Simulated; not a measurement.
# As12IrRu2, PBE: a self-consistent calculation at fixed positions

Program: an electronic-structure code (development build), plane waves with its own PAW datasets. The cell is a crystal's, with a point defect. It was generated, and needn't be a real material.

## Input

Lengths are in Å, energies in eV and positions fractional. Keys for the starting density, mixing and convergence are left out.

```yaml
crystal:
  lattice:
    - [7.965102, 0.004238, -0.192781]
    - [-2.718561, 7.302751, 0.195515]
    - [-0.149482, -0.928915, 4.697564]
  atoms:
    - { symbol: As, position: [0.131605, 0.298986, 0.792149] }
    - { symbol: As, position: [0.878896, 0.711212, 0.19214] }
    - { symbol: As, position: [0.768347, 0.848046, 0.593868] }
    - { symbol: As, position: [0.24398, 0.145451, 0.36636] }
    - { symbol: Ir, position: [0.339239, 0.642942, 0.062538] }
    - { symbol: Ru, position: [0.679847, 0.406536, 0.971478] }
    - { symbol: As, position: [0.566616, 0.57733, 0.760458] }
    - { symbol: As, position: [0.442152, 0.37997, 0.271771] }
    - { symbol: Ru, position: [0.992191, 0.012565, 0.018936] }
    - { symbol: As, position: [0.573722, 0.926663, 0.328613] }
    - { symbol: As, position: [0.436413, 0.08548, 0.650582] }
    - { symbol: As, position: [0.079168, 0.618422, 0.400899] }
    - { symbol: As, position: [0.891808, 0.371348, 0.606674] }
    - { symbol: As, position: [0.232249, 0.848274, 0.843028] }
    - { symbol: As, position: [0.787629, 0.151055, 0.162425] }
kpoints:
  mp_grid: { grid: [3, 3, 4], shift: [0.5, 0.0, 0.5] }
magnetization:
  spin_polarized: false
scf:
  occupations: { method: gaussian, width: 0.015 }
  lower_state_search: "off"
hamiltonian:
  pseudopotentials: { kind: paw }
  xc: pbe
basis:
  ecutwfc: 420
```

## Result

- Free energy: -81963.7339 eV per cell, -5464.2489 eV per atom (its zero depends on the PAW datasets)
- Energy extrapolated to zero smearing: -81963.7333 eV per cell
- Valence electrons: 229
- k-points at the start of the run: 18
- Spin: not polarised

Electrons near each atom are the smooth valence density's integral over a sphere (radii in Å: As 1.40, Ir 1.40, Ru 1.40). The spheres may overlap, only waves up to 11 Å⁻¹ are summed, and the values aren't ionic charges.

| Atom | Electrons |
|---|---|
| As 1 | 14.17 |
| As 2 | 14.52 |
| As 3 | 14.41 |
| As 4 | 14.79 |
| Ir 5 | 16.04 |
| Ru 6 | 15.56 |
| As 7 | 14.53 |
| As 8 | 14.55 |
| Ru 9 | 15.46 |
| As 10 | 14.58 |
| As 11 | 14.44 |
| As 12 | 14.36 |
| As 13 | 14.32 |
| As 14 | 14.30 |
| As 15 | 14.46 |

Long-wave Fourier components of the smooth valence density, as its integral over the cell times exp(-iG·r), in electrons:

| h k l | d, Å | Re | Im |
|---|---|---|---|
| 1 0 0 | 7.418 | -1.33 | 3.44 |
| 0 1 0 | 7.190 | -0.10 | -1.12 |
| 1 -1 0 | 6.459 | 7.81 | -4.11 |
| 0 0 1 | 4.708 | 6.54 | -6.91 |
| 1 1 0 | 4.426 | 2.50 | -2.55 |
| 0 1 -1 | 4.303 | -11.4 | 9.85 |
| 1 0 -1 | 4.198 | -2.72 | 0.22 |
| 2 -1 0 | 3.924 | -11.0 | 6.54 |
| 1 -1 1 | 3.917 | 12.3 | 1.66 |
| 1 -2 0 | 3.822 | 2.37 | 10.9 |
| 1 0 1 | 3.784 | 8.81 | -0.94 |
| 2 0 0 | 3.709 | -5.56 | 7.17 |
| 1 -1 -1 | 3.702 | 9.34 | 3.88 |
| 0 1 1 | 3.654 | -3.22 | -1.77 |

This state isn't known to be the ground state.
